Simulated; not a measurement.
# Te8Nb6, r2SCAN: a self-consistent calculation at fixed positions

Program: an electronic-structure code (development build), plane waves with its own PAW datasets. The cell matches entry 2310663 of the Crystallography Open Database, at 0.974 times its volume per atom.

## Input

Lengths are in Å, energies in eV and positions fractional. Keys for the starting density, mixing and convergence are left out.

```yaml
crystal:
  lattice:
    - [10.578471, 0.0, 0.0]
    - [-5.289235, 9.161227, 0.0]
    - [0.0, 0.0, 3.615178]
  atoms:
    - { symbol: Te, position: [0.3389, 0.2731, 0.25] }
    - { symbol: Te, position: [0.0658, 0.3389, 0.75] }
    - { symbol: Te, position: [0.7269, 0.0658, 0.25] }
    - { symbol: Te, position: [0.6611, 0.7269, 0.75] }
    - { symbol: Te, position: [0.9342, 0.6611, 0.25] }
    - { symbol: Te, position: [0.2731, 0.9342, 0.75] }
    - { symbol: Nb, position: [0.4886, 0.1039, 0.25] }
    - { symbol: Nb, position: [0.3847, 0.4886, 0.75] }
    - { symbol: Nb, position: [0.8961, 0.3847, 0.25] }
    - { symbol: Nb, position: [0.5114, 0.8961, 0.75] }
    - { symbol: Nb, position: [0.6153, 0.5114, 0.25] }
    - { symbol: Nb, position: [0.1039, 0.6153, 0.75] }
    - { symbol: Te, position: [0.6667, 0.3333, 0.75] }
    - { symbol: Te, position: [0.3334, 0.6667, 0.25] }
kpoints:
  mp_grid: { grid: [2, 2, 5], shift: [0.0, 0.0, 0.5] }
magnetization:
  spin_polarized: false
scf:
  occupations: { method: fermi_dirac }
  lower_state_search: "off"
hamiltonian:
  pseudopotentials: { kind: paw }
  xc: r2scan
basis:
  ecutwfc: 500
```

## Result

- Free energy: -83347.9845 eV per cell, -5953.4275 eV per atom (its zero depends on the PAW datasets)
- Energy extrapolated to zero smearing: -83347.9147 eV per cell
- Valence electrons: 206
- k-points at the start of the run: 12
- Spin: not polarised

Electrons near each atom are the smooth valence density's integral over a sphere (radii in Å: Te 1.40, Nb 1.40). The spheres may overlap, only waves up to 11 Å⁻¹ are summed, and the values aren't ionic charges.

| Atom | Electrons |
|---|---|
| Te 1 | 14.31 |
| Te 2 | 14.31 |
| Te 3 | 14.31 |
| Te 4 | 14.31 |
| Te 5 | 14.31 |
| Te 6 | 14.31 |
| Nb 7 | 11.42 |
| Nb 8 | 11.42 |
| Nb 9 | 11.42 |
| Nb 10 | 11.42 |
| Nb 11 | 11.42 |
| Nb 12 | 11.42 |
| Te 13 | 14.40 |
| Te 14 | 14.40 |

Long-wave Fourier components of the smooth valence density, as its integral over the cell times exp(-iG·r), in electrons:

| h k l | d, Å | Re | Im |
|---|---|---|---|
| 0 1 0 | 9.161 | -30.5 | 0.00 |
| 1 0 0 | 9.161 | -30.5 | 0.00 |
| 1 -1 0 | 9.161 | -30.5 | 0.00 |
| 1 1 0 | 5.289 | -15.5 | -0.01 |
| 1 -2 0 | 5.289 | -15.5 | -0.01 |
| 2 -1 0 | 5.289 | -15.5 | -0.02 |
| 0 2 0 | 4.581 | -3.64 | 0.00 |
| 2 0 0 | 4.581 | -3.62 | 0.01 |
| 2 -2 0 | 4.581 | -3.62 | 0.01 |
| 1 2 0 | 3.463 | -5.45 | 0.00 |
| 1 -3 0 | 3.463 | -12.5 | 0.00 |
| 2 1 0 | 3.463 | -12.6 | 0.01 |
| 2 -3 0 | 3.463 | -5.46 | 0.01 |
| 3 -1 0 | 3.463 | -5.46 | 0.01 |

This state isn't known to be the ground state.
